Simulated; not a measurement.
# Cd2Br2O2H2, r2SCAN with spin-orbit coupling: a self-consistent calculation at fixed positions

Program: an electronic-structure code (development build), plane waves with its own PAW datasets. The cell is a known structure type with other elements put in, then strained and with its atoms displaced. It was generated, and needn't be a real material.

## Input

Lengths are in Å, energies in eV and positions fractional. Keys for the starting density, mixing and convergence are left out.

```yaml
crystal:
  lattice:
    - [1.919147, 3.323629, -0.032019]
    - [-1.888681, 3.306039, -0.037139]
    - [0.014367, -0.112041, 10.830759]
  atoms:
    - { symbol: Cd, position: [0.329877, 0.341033, 0.996271] }
    - { symbol: Cd, position: [0.652671, 0.657275, 0.501608] }
    - { symbol: Br, position: [0.325833, 0.327164, 0.340203] }
    - { symbol: Br, position: [0.687106, 0.668641, 0.839612] }
    - { symbol: O, position: [0.997404, 0.983936, 0.095397] }
    - { symbol: O, position: [0.00184, 0.006446, 0.595312] }
    - { symbol: H, position: [0.996988, 0.98617, 0.004262] }
    - { symbol: H, position: [0.02229, 0.998137, 0.504888] }
kpoints:
  mp_grid: { grid: [5, 6, 2], shift: [0.0, 0.5, 0.5] }
magnetization:
  noncollinear: true
  spin_orbit: true
scf:
  occupations: { method: fermi_dirac, width: 0.0137 }
hamiltonian:
  pseudopotentials: { kind: paw_fr }
  xc: r2scan
basis:
  ecutwfc: 500
```

## Result

- Free energy: -23269.3452 eV per cell, -2908.6682 eV per atom (its zero depends on the PAW datasets)
- Energy extrapolated to zero smearing: -23269.3452 eV per cell
- Valence electrons: 68
- k-points at the start of the run: 30
- Spin: spinor wavefunctions, with every site's spin moment under 0.01 μB

Electrons near each atom are the smooth valence density's integral over a sphere (radii in Å: Cd 1.40, Br 1.40, O 0.95, H 0.66). The spheres may overlap, only waves up to 11 Å⁻¹ are summed, and the values aren't ionic charges.

| Atom | Electrons |
|---|---|
| Cd 1 | 18.57 |
| Cd 2 | 18.57 |
| Br 3 | 6.10 |
| Br 4 | 6.11 |
| O 5 | 5.74 |
| O 6 | 5.75 |
| H 7 | 1.07 |
| H 8 | 1.08 |

Long-wave Fourier components of the smooth valence density, as its integral over the cell times exp(-iG·r), in electrons:

| h k l | d, Å | Re | Im |
|---|---|---|---|
| 0 0 1 | 10.829 | -0.03 | 0.64 |
| 0 0 2 | 5.415 | 35.5 | -0.36 |
| 0 0 3 | 3.610 | -0.04 | 1.46 |
| 1 0 0 | 3.315 | -7.20 | -0.75 |
| 1 1 0 | 3.314 | -5.41 | -0.31 |
| 0 1 0 | 3.289 | -8.06 | 0.23 |
| 1 1 -1 | 3.188 | -6.17 | 23.5 |
| 1 0 -1 | 3.177 | 5.97 | -20.2 |
| 1 0 1 | 3.163 | -3.06 | -20.3 |
| 0 1 -1 | 3.158 | 4.14 | -19.3 |
| 1 1 1 | 3.151 | 2.86 | 22.8 |
| 0 1 1 | 3.136 | -3.94 | -19.9 |
| 1 1 -2 | 2.853 | -4.90 | 10.6 |
| 1 0 -2 | 2.837 | -9.26 | 9.46 |

This state isn't known to be the ground state.
